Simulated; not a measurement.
# Cu5Sm, HSE06: a self-consistent calculation at fixed positions

Program: an electronic-structure code (development build), plane waves with its own PAW datasets. The cell is a known structure type with other elements put in, at an estimated volume. It was generated, and needn't be a real material.

## Input

Lengths are in Å, energies in eV and positions fractional. Keys for the starting density, mixing and convergence are left out.

```yaml
crystal:
  lattice:
    - [5.066772, 0.0, 0.0]
    - [-2.533386, 4.387956, 0.0]
    - [0.0, 0.0, 4.147565]
  atoms:
    - { symbol: Cu, position: [0.5, 0.0, 0.5], spin: 1.0 }
    - { symbol: Cu, position: [0.5, 0.5, 0.5], spin: 1.0 }
    - { symbol: Cu, position: [0.0, 0.5, 0.5], spin: 1.0 }
    - { symbol: Cu, position: [0.3333, 0.6667, 0.0], spin: 1.0 }
    - { symbol: Cu, position: [0.6666, 0.3333, 0.0], spin: 1.0 }
    - { symbol: Sm, position: [0.0, 0.0, 0.0], spin: 5.0 }
kpoints:
  mp_grid: { grid: [4, 4, 4], shift: [0, 0, 0] }
magnetization:
  spin_polarized: true
scf:
  occupations: { method: fermi_dirac }
hamiltonian:
  pseudopotentials: { kind: paw }
  xc: hse06
basis:
  ecutwfc: 420
```

## Result

- Free energy: -41367.9520 eV per cell, -6894.6587 eV per atom (its zero depends on the PAW datasets)
- Energy extrapolated to zero smearing: -41367.9170 eV per cell
- Valence electrons: 111
- k-points at the start of the run: 21
- Spin: collinear
- Total spin moment of the cell: about 6.3 μB

Electrons near each atom are the smooth valence density's integral over a sphere (radii in Å: Cu 1.40, Sm 1.40). The spheres may overlap, only waves up to 11 Å⁻¹ are summed, and the values aren't ionic charges. The spin moments are the program's own, from other spheres that don't overlap.

| Atom | Electrons | Spin moment, μB |
|---|---|---|
| Cu 1 | 18.79 | 0.04 |
| Cu 2 | 18.79 | 0.04 |
| Cu 3 | 18.79 | 0.04 |
| Cu 4 | 18.75 | 0.01 |
| Cu 5 | 18.75 | 0.01 |
| Sm 6 | 13.86 | 5.73 |

Long-wave Fourier components of the smooth valence density, as its integral over the cell times exp(-iG·r), in electrons:

| h k l | d, Å | Re | Im |
|---|---|---|---|
| 0 1 0 | 4.388 | -21.7 | 0.00 |
| 1 0 0 | 4.388 | -21.7 | -0.01 |
| 1 -1 0 | 4.388 | -21.7 | -0.01 |
| 0 0 1 | 4.148 | -5.09 | 0.00 |
| 0 1 1 | 3.014 | 8.86 | 0.00 |
| 0 1 -1 | 3.014 | 8.86 | 0.00 |
| 1 0 1 | 3.014 | 8.84 | 0.00 |
| 1 0 -1 | 3.014 | 8.84 | 0.00 |
| 1 -1 1 | 3.014 | 8.84 | 0.00 |
| 1 -1 -1 | 3.014 | 8.84 | 0.00 |
| 1 1 0 | 2.533 | 20.8 | 0.01 |
| 1 -2 0 | 2.533 | 20.8 | 0.01 |
| 2 -1 0 | 2.533 | 20.8 | 0.02 |
| 0 2 0 | 2.194 | 30.5 | 0.00 |

This state isn't known to be the ground state. A hybrid can settle in a wrong state on a partly filled d or f shell, so these values are doubtful.
